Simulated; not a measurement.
# B2Be4O6F2, a composed functional: a self-consistent calculation at fixed positions

Program: an electronic-structure code (development build), plane waves with its own PAW datasets. The cell is strained, with displaced atoms. It was generated, and needn't be a real material.

## Input

Lengths are in Å, energies in eV and positions fractional. Keys for the starting density, mixing and convergence are left out.

```yaml
crystal:
  lattice:
    - [4.43632, 0.046345, -0.009388]
    - [-2.178024, 3.872394, -0.042693]
    - [-2.22236, 1.172892, 8.301114]
  atoms:
    - { symbol: B, position: [0.755305, 0.249206, 0.24931] }
    - { symbol: B, position: [0.266282, 0.774066, 0.750261] }
    - { symbol: Be, position: [0.476552, 0.565187, 0.314895] }
    - { symbol: Be, position: [0.052315, 0.929581, 0.194695] }
    - { symbol: Be, position: [0.593484, 0.450031, 0.685183] }
    - { symbol: Be, position: [0.946001, 0.057728, 0.820413] }
    - { symbol: O, position: [0.057051, 0.276862, 0.257659] }
    - { symbol: O, position: [0.720377, 0.521716, 0.255698] }
    - { symbol: O, position: [0.448759, 0.955474, 0.256434] }
    - { symbol: O, position: [0.939249, 0.749895, 0.740763] }
    - { symbol: O, position: [0.251942, 0.449315, 0.746393] }
    - { symbol: O, position: [0.564855, 0.07217, 0.759938] }
    - { symbol: F, position: [0.516922, 0.523248, 0.498698] }
    - { symbol: F, position: [0.992809, 0.994181, 0.011289] }
kpoints:
  mp_grid: { grid: [5, 5, 2], shift: [0.5, 0.5, 0.5] }
magnetization:
  spin_polarized: false
scf:
  occupations: { method: fermi_dirac }
  lower_state_search: "off"
hamiltonian:
  pseudopotentials: { kind: paw }
  xc: { exchange: r2scan, correlation: pbe }
basis:
  ecutwfc: 500
```

## Result

- Free energy: -5737.1187 eV per cell, -409.7942 eV per atom (its zero depends on the PAW datasets)
- Energy extrapolated to zero smearing: -5737.1187 eV per cell
- Valence electrons: 64
- k-points at the start of the run: 25
- Spin: not polarised

Electrons near each atom are the smooth valence density's integral over a sphere (radii in Å: B 1.15, Be 1.31, O 0.95, F 0.96). The spheres may overlap, only waves up to 11 Å⁻¹ are summed, and the values aren't ionic charges.

| Atom | Electrons |
|---|---|
| B 1 | 6.23 |
| B 2 | 5.20 |
| Be 3 | 5.36 |
| Be 4 | 4.16 |
| Be 5 | 5.03 |
| Be 6 | 4.17 |
| O 7 | 6.11 |
| O 8 | 6.18 |
| O 9 | 6.03 |
| O 10 | 6.07 |
| O 11 | 5.96 |
| O 12 | 6.06 |
| F 13 | 6.88 |
| F 14 | 6.87 |

Long-wave Fourier components of the smooth valence density, as the integral over the cell of the density times exp(-iG·r), in electrons:

| h k l | d, Å | Re | Im |
|---|---|---|---|
| 0 0 1 | 8.310 | -0.91 | -0.63 |
| 0 0 2 | 4.155 | -25.0 | 0.45 |
| 0 1 0 | 3.862 | -1.10 | -0.50 |
| 1 0 0 | 3.833 | -1.13 | 1.71 |
| 1 -1 -1 | 3.772 | -0.62 | -0.42 |
| 1 0 -1 | 3.729 | 7.65 | -0.91 |
| 0 1 1 | 3.691 | 7.34 | -0.41 |
| 1 -1 0 | 3.662 | 7.18 | -0.09 |
| 0 1 -1 | 3.339 | 18.5 | -1.38 |
| 1 0 1 | 3.277 | 16.2 | 0.17 |
| 1 -1 -2 | 3.245 | 18.0 | 2.26 |
| 1 0 -2 | 3.090 | 1.22 | 2.24 |
| 1 -1 1 | 3.045 | -0.18 | 0.35 |
| 0 1 2 | 3.033 | 2.06 | 2.31 |

This state isn't known to be the ground state.
